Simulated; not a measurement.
# Mn2NbO3, PBE: a self-consistent calculation at fixed positions

Program: an electronic-structure code (development build), plane waves with its own PAW datasets. The cell is a known structure type with other elements put in, then strained and with its atoms displaced. It was generated, and needn't be a real material.

## Input

Lengths are in Å, energies in eV and positions fractional. Keys for the starting density, mixing and convergence are left out.

```yaml
crystal:
  lattice:
    - [2.670723, 4.858292, -0.004346]
    - [-2.579447, 4.805595, 0.015956]
    - [-0.013652, 0.004507, 3.588379]
  atoms:
    - { symbol: Mn, position: [0.302841, 0.370224, 0.488967] }
    - { symbol: Mn, position: [0.693642, 0.672901, 0.460878] }
    - { symbol: Nb, position: [0.99652, 0.053003, 0.088152] }
    - { symbol: O, position: [0.468967, 0.546134, 0.016788] }
    - { symbol: O, position: [0.523315, 0.003706, 0.940305] }
    - { symbol: O, position: [0.979703, 0.510297, 0.977929] }
kpoints:
  mp_grid: { grid: [4, 4, 5], shift: [0.5, 0.5, 0.5] }
magnetization:
  spin_polarized: true
  magnetic_field: -3.87
scf:
  occupations: { method: fermi_dirac }
hamiltonian:
  pseudopotentials: { kind: paw }
  xc: pbe
basis:
  ecutwfc: 420
```

## Result

- Free energy: -14047.3637 eV per cell, -2341.2273 eV per atom (its zero depends on the PAW datasets)
- Energy extrapolated to zero smearing: -14047.3052 eV per cell
- Valence electrons: 61
- k-points at the start of the run: 40
- Spin: collinear
- Total spin moment of the cell: about -7.1 μB

Electrons near each atom are the smooth valence density's integral over a sphere (radii in Å: Mn 1.40, Nb 1.40, O 0.95). The spheres may overlap, only waves up to 11 Å⁻¹ are summed, and the values aren't ionic charges. The spin moments are the program's own, from other spheres that don't overlap.

| Atom | Electrons | Spin moment, μB |
|---|---|---|
| Mn 1 | 13.75 | -4.03 |
| Mn 2 | 13.87 | -3.83 |
| Nb 3 | 10.72 | 1.12 |
| O 4 | 5.47 | -0.07 |
| O 5 | 5.46 | -0.08 |
| O 6 | 5.52 | -0.07 |

Long-wave Fourier components of the smooth valence density, as its integral over the cell times exp(-iG·r), in electrons:

| h k l | d, Å | Re | Im |
|---|---|---|---|
| 1 1 0 | 4.831 | -10.5 | -1.15 |
| 1 0 0 | 4.651 | -4.20 | 0.53 |
| 0 1 0 | 4.575 | -10.5 | 0.59 |
| 0 0 1 | 3.588 | -1.26 | -5.65 |
| 1 1 1 | 2.884 | 9.74 | -7.08 |
| 1 1 -1 | 2.877 | 14.8 | 0.57 |
| 1 0 -1 | 2.849 | 6.55 | 3.47 |
| 0 1 1 | 2.834 | 12.6 | -1.65 |
| 1 0 1 | 2.833 | 9.11 | -2.01 |
| 0 1 -1 | 2.813 | 11.1 | -1.60 |
| 2 1 0 | 2.769 | 20.4 | -6.49 |
| 1 2 0 | 2.722 | 19.8 | -6.27 |
| 1 -1 0 | 2.625 | 19.1 | 6.32 |
| 2 2 0 | 2.416 | 9.05 | -3.00 |

This state isn't known to be the ground state.
